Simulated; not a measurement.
# Ni2Te2, PBE +U: a self-consistent calculation at fixed positions

Program: an electronic-structure code (development build), plane waves with its own PAW datasets. The cell is a known structure type with other elements put in, at an estimated volume. It was generated, and needn't be a real material.

## Input

Lengths are in Å, energies in eV and positions fractional. Keys for the starting density, mixing and convergence are left out.

```yaml
crystal:
  lattice:
    - [3.00930347, 3.00930347, 0.0]
    - [-3.00930347, 3.00930347, 0.0]
    - [0.0, 0.0, 6.01860694]
  atoms:
    - { symbol: Ni, position: [0.0, 0.0, 0.0], spin: 2.0 }
    - { symbol: Ni, position: [0.5, 0.5, 0.5], spin: 2.0 }
    - { symbol: Te, position: [0.5, 0.0, 0.25] }
    - { symbol: Te, position: [0.0, 0.5, 0.75] }
kpoints:
  mp_grid: { grid: [4, 4, 3], shift: [0.0, 0.0, 0.0] }
magnetization:
  spin_polarized: true
scf:
  occupations: { method: fermi_dirac }
hamiltonian:
  pseudopotentials: { kind: paw }
  xc: pbe
  hubbard:
    projectors: all-electron-ortho-atomic
    sites: [{ species: Ni, l: d, u_eff: 5.28 }]
basis:
  ecutwfc: 420
```

## Result

- Free energy: -25635.6207 eV per cell, -6408.9052 eV per atom (its zero depends on the PAW datasets)
- Energy extrapolated to zero smearing: -25635.5840 eV per cell
- Valence electrons: 68
- k-points at the start of the run: 26 (the crystal's symmetry wasn't imposed)
- Spin: collinear
- Total spin moment of the cell: about 1.8 μB

Electrons near each atom are the smooth valence density's integral over a sphere (radii in Å: Ni 1.38, Te 1.40). The spheres may overlap, only waves up to 11 Å⁻¹ are summed, and the values aren't ionic charges. The spin moments are the program's own, from other spheres that don't overlap.

| Atom | Electrons | Spin moment, μB |
|---|---|---|
| Ni 1 | 17.41 | 0.95 |
| Ni 2 | 17.41 | 0.95 |
| Te 3 | 14.14 | -0.04 |
| Te 4 | 14.14 | -0.04 |

Long-wave Fourier components of the smooth valence density, as the integral over the cell of the density times exp(-iG·r), in electrons:

| h k l | d, Å | Re | Im |
|---|---|---|---|
| 0 1 1 | 3.475 | 28.9 | -21.0 |
| 0 1 -1 | 3.475 | 28.9 | 21.0 |
| 1 0 1 | 3.475 | 28.9 | 21.0 |
| 1 0 -1 | 3.475 | 29.0 | -20.9 |
| 0 0 2 | 3.009 | 8.43 | -0.06 |
| 1 1 0 | 3.009 | 8.44 | 0.06 |
| 1 -1 0 | 3.009 | 8.44 | 0.06 |
| 0 2 0 | 2.128 | 35.0 | 0.00 |
| 1 1 2 | 2.128 | 34.9 | 0.00 |
| 1 1 -2 | 2.128 | 35.1 | -0.01 |
| 1 -1 2 | 2.128 | 34.9 | 0.00 |
| 1 -1 -2 | 2.128 | 35.1 | -0.01 |
| 2 0 0 | 2.128 | 35.2 | -0.02 |
| 1 2 1 | 1.815 | 19.1 | 10.5 |

This state isn't known to be the ground state.
